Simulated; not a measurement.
# Ba2Si2Zn2, PBEsol: a self-consistent calculation at fixed positions

Program: an electronic-structure code (development build), plane waves with its own PAW datasets. The cell is a slab in vacuum. It was generated, and needn't be a real material.

## Input

Lengths are in Å, energies in eV and positions fractional. Keys for the starting density, mixing and convergence are left out.

```yaml
crystal:
  lattice:
    - [4.335808, 0.0, 0.0]
    - [0.214704, -9.584411, 0.0]
    - [0.0, 0.0, 19.57467457]
  atoms:
    - { symbol: Ba, position: [0.4309, 0.024879, 0.56576545] }
    - { symbol: Ba, position: [0.447883, 0.463227, 0.56123719] }
    - { symbol: Si, position: [0.462487, 0.24865, 0.44674755] }
    - { symbol: Si, position: [0.948998, 0.750558, 0.50144802] }
    - { symbol: Zn, position: [0.443995, 0.759291, 0.43423455] }
    - { symbol: Zn, position: [0.906871, 0.250587, 0.49603786] }
kpoints:
  mp_grid: { grid: [4, 2, 1], shift: [0.5, 0.0, 0.0] }
magnetization:
  spin_polarized: false
scf:
  occupations: { method: fermi_dirac }
  lower_state_search: "off"
hamiltonian:
  pseudopotentials: { kind: paw }
  xc: pbesol
efield:
  axis: 3
  dipole_correction: true
basis:
  ecutwfc: 420
```

## Result

- Free energy: -19526.3883 eV per cell, -3254.3980 eV per atom (its zero depends on the PAW datasets)
- Energy extrapolated to zero smearing: -19526.3060 eV per cell
- Valence electrons: 52
- k-points at the start of the run: 4
- Spin: not polarised

Electrons near each atom are the smooth valence density's integral over a sphere (radii in Å: Ba 1.40, Si 1.40, Zn 1.40). The spheres may overlap, only waves up to 11 Å⁻¹ are summed, and the values aren't ionic charges.

| Atom | Electrons |
|---|---|
| Ba 1 | 7.35 |
| Ba 2 | 7.37 |
| Si 3 | 3.21 |
| Si 4 | 2.99 |
| Zn 5 | 11.01 |
| Zn 6 | 11.43 |

Long-wave Fourier components of the smooth valence density, as its integral over the cell times exp(-iG·r), in electrons:

| h k l | d, Å | Re | Im |
|---|---|---|---|
| 0 0 1 | 19.575 | -48.2 | 1.07 |
| 0 0 2 | 9.787 | 38.2 | -1.29 |
| 0 1 0 | 9.584 | 0.79 | -3.41 |
| 0 1 1 | 8.608 | 3.66 | 3.78 |
| 0 1 -1 | 8.608 | -4.91 | 3.81 |
| 0 1 2 | 6.848 | -7.34 | -4.85 |
| 0 1 -2 | 6.848 | 7.76 | -5.07 |
| 0 0 3 | 6.525 | -25.2 | 0.52 |
| 0 1 3 | 5.394 | 9.43 | 6.52 |
| 0 1 -3 | 5.394 | -8.85 | 7.10 |
| 0 0 4 | 4.894 | 12.5 | 0.78 |
| 0 2 0 | 4.792 | -14.1 | 2.09 |
| 0 2 1 | 4.655 | 14.1 | 7.13 |
| 0 2 -1 | 4.655 | 13.7 | -11.0 |

This state isn't known to be the ground state.
